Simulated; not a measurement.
# WCl2, PBEsol: a self-consistent calculation at fixed positions

Program: an electronic-structure code (development build), plane waves with its own PAW datasets. The cell is a known structure type with other elements put in, at an estimated volume. It was generated, and needn't be a real material.

## Input

Lengths are in Å, energies in eV and positions fractional. Keys for the starting density, mixing and convergence are left out.

```yaml
crystal:
  lattice:
    - [1.833195, 3.175182, 0.0]
    - [-1.833195, 3.175182, 0.0]
    - [-1.833195, 1.058391, 6.010644]
  atoms:
    - { symbol: W, position: [0.0, 0.0, 0.0] }
    - { symbol: Cl, position: [0.25, 0.5, 0.75] }
    - { symbol: Cl, position: [0.75, 0.5, 0.25] }
kpoints:
  mp_grid: { grid: [6, 6, 3], shift: [0.0, 0.5, 0.5] }
magnetization:
  spin_polarized: false
scf:
  occupations: { method: fermi_dirac }
  lower_state_search: "off"
hamiltonian:
  pseudopotentials: { kind: paw }
  xc: pbesol
basis:
  ecutwfc: 420
```

## Result

- Free energy: -12377.4059 eV per cell, -4125.8020 eV per atom (its zero depends on the PAW datasets)
- Energy extrapolated to zero smearing: -12377.3632 eV per cell
- Valence electrons: 28
- k-points at the start of the run: 33
- Spin: not polarised

Electrons near each atom are the smooth valence density's integral over a sphere (radii in Å: W 1.40, Cl 1.28). The spheres may overlap, only waves up to 11 Å⁻¹ are summed, and the values aren't ionic charges.

| Atom | Electrons |
|---|---|
| W 1 | 12.13 |
| Cl 2 | 6.21 |
| Cl 3 | 6.21 |

Long-wave Fourier components of the smooth valence density, as its integral over the cell times exp(-iG·r), in electrons:

| h k l | d, Å | Re | Im |
|---|---|---|---|
| 0 0 1 | 6.011 | 11.6 | 0.00 |
| 0 1 1 | 3.127 | 7.65 | 0.00 |
| 1 0 0 | 3.127 | 7.65 | 0.00 |
| 1 1 0 | 3.127 | 7.65 | 0.00 |
| 0 0 2 | 3.005 | 0.44 | 0.00 |
| 0 1 0 | 2.995 | 0.44 | 0.00 |
| 1 0 -1 | 2.995 | 0.44 | 0.00 |
| 1 1 1 | 2.995 | 0.44 | 0.00 |
| 0 1 2 | 2.596 | 11.4 | 0.00 |
| 1 0 1 | 2.596 | 11.4 | 0.00 |
| 1 1 -1 | 2.596 | 11.4 | 0.00 |
| 0 1 -1 | 2.383 | 5.38 | 0.00 |
| 1 0 -2 | 2.383 | 5.38 | 0.00 |
| 1 1 2 | 2.383 | 5.38 | 0.00 |

This state isn't known to be the ground state.
